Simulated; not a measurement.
# Te2Ni2Lu7, a composed functional: a self-consistent calculation at fixed positions

Program: an electronic-structure code (development build), plane waves with its own PAW datasets. The cell is strained, with displaced atoms. It was generated, and needn't be a real material.

## Input

Lengths are in Å, energies in eV and positions fractional. Keys for the starting density, mixing and convergence are left out.

```yaml
crystal:
  lattice:
    - [-1.707887, 7.27049, 4.798192]
    - [3.810845, 0.130031, -0.048388]
    - [2.221827, 7.369592, -4.748428]
  atoms:
    - { symbol: Te, position: [0.273385, 0.215905, 0.677013] }
    - { symbol: Ni, position: [0.314317, 0.016544, 0.157195] }
    - { symbol: Ni, position: [0.856433, 0.045888, 0.719662] }
    - { symbol: Te, position: [0.77468, 0.287718, 0.260995] }
    - { symbol: Lu, position: [0.098091, 0.664868, 0.617682] }
    - { symbol: Lu, position: [0.338898, 0.691513, 0.93252] }
    - { symbol: Lu, position: [0.984855, 0.089864, 0.993761] }
    - { symbol: Lu, position: [0.714983, 0.541557, 0.544802] }
    - { symbol: Lu, position: [0.468199, 0.604094, 0.280643] }
    - { symbol: Lu, position: [0.698511, 0.40169, 0.899155] }
    - { symbol: Lu, position: [0.083716, 0.306312, 0.315491] }
kpoints:
  mp_grid: { grid: [3, 5, 3], shift: [0.5, 0.0, 0.0] }
magnetization:
  spin_polarized: false
scf:
  occupations: { method: fermi_dirac }
  lower_state_search: "off"
hamiltonian:
  pseudopotentials: { kind: paw }
  xc: { exchange: b88, correlation: pbe }
basis:
  ecutwfc: 420
```

## Result

- Free energy: -129072.1366 eV per cell, -11733.8306 eV per atom (its zero depends on the PAW datasets)
- Energy extrapolated to zero smearing: -129071.9842 eV per cell
- Valence electrons: 243
- k-points at the start of the run: 23
- Spin: not polarised

Electrons near each atom are the smooth valence density's integral over a sphere (radii in Å: Te 1.40, Ni 1.38, Lu 1.40). The spheres may overlap, only waves up to 11 Å⁻¹ are summed, and the values aren't ionic charges.

| Atom | Electrons |
|---|---|
| Te 1 | 14.45 |
| Ni 2 | 17.76 |
| Ni 3 | 17.82 |
| Te 4 | 14.34 |
| Lu 5 | 23.24 |
| Lu 6 | 22.94 |
| Lu 7 | 22.93 |
| Lu 8 | 22.86 |
| Lu 9 | 22.87 |
| Lu 10 | 23.05 |
| Lu 11 | 22.98 |

Long-wave Fourier components of the smooth valence density, as the integral over the cell of the density times exp(-iG·r), in electrons:

| h k l | d, Å | Re | Im |
|---|---|---|---|
| 1 0 0 | 7.992 | 18.9 | -4.93 |
| 0 0 1 | 7.934 | 8.74 | 3.37 |
| 1 0 1 | 7.307 | -28.7 | 8.52 |
| 1 0 -1 | 4.748 | 5.96 | -27.3 |
| 2 0 1 | 4.348 | 6.07 | 6.11 |
| 1 0 2 | 4.320 | -9.61 | -5.36 |
| 2 0 0 | 3.996 | -24.6 | 5.92 |
| 0 0 2 | 3.967 | -13.3 | -0.52 |
| 0 1 1 | 3.744 | 16.4 | -5.20 |
| 2 0 2 | 3.653 | -1.81 | -0.79 |
| 1 -1 0 | 3.620 | 5.50 | 11.9 |
| 1 -1 -1 | 3.562 | -28.3 | 16.4 |
| 0 1 0 | 3.500 | -26.5 | -15.0 |
| 0 1 2 | 3.283 | 6.27 | -4.06 |

This state isn't known to be the ground state. Spin polarisation was switched off, and a magnetic state may lie much lower.
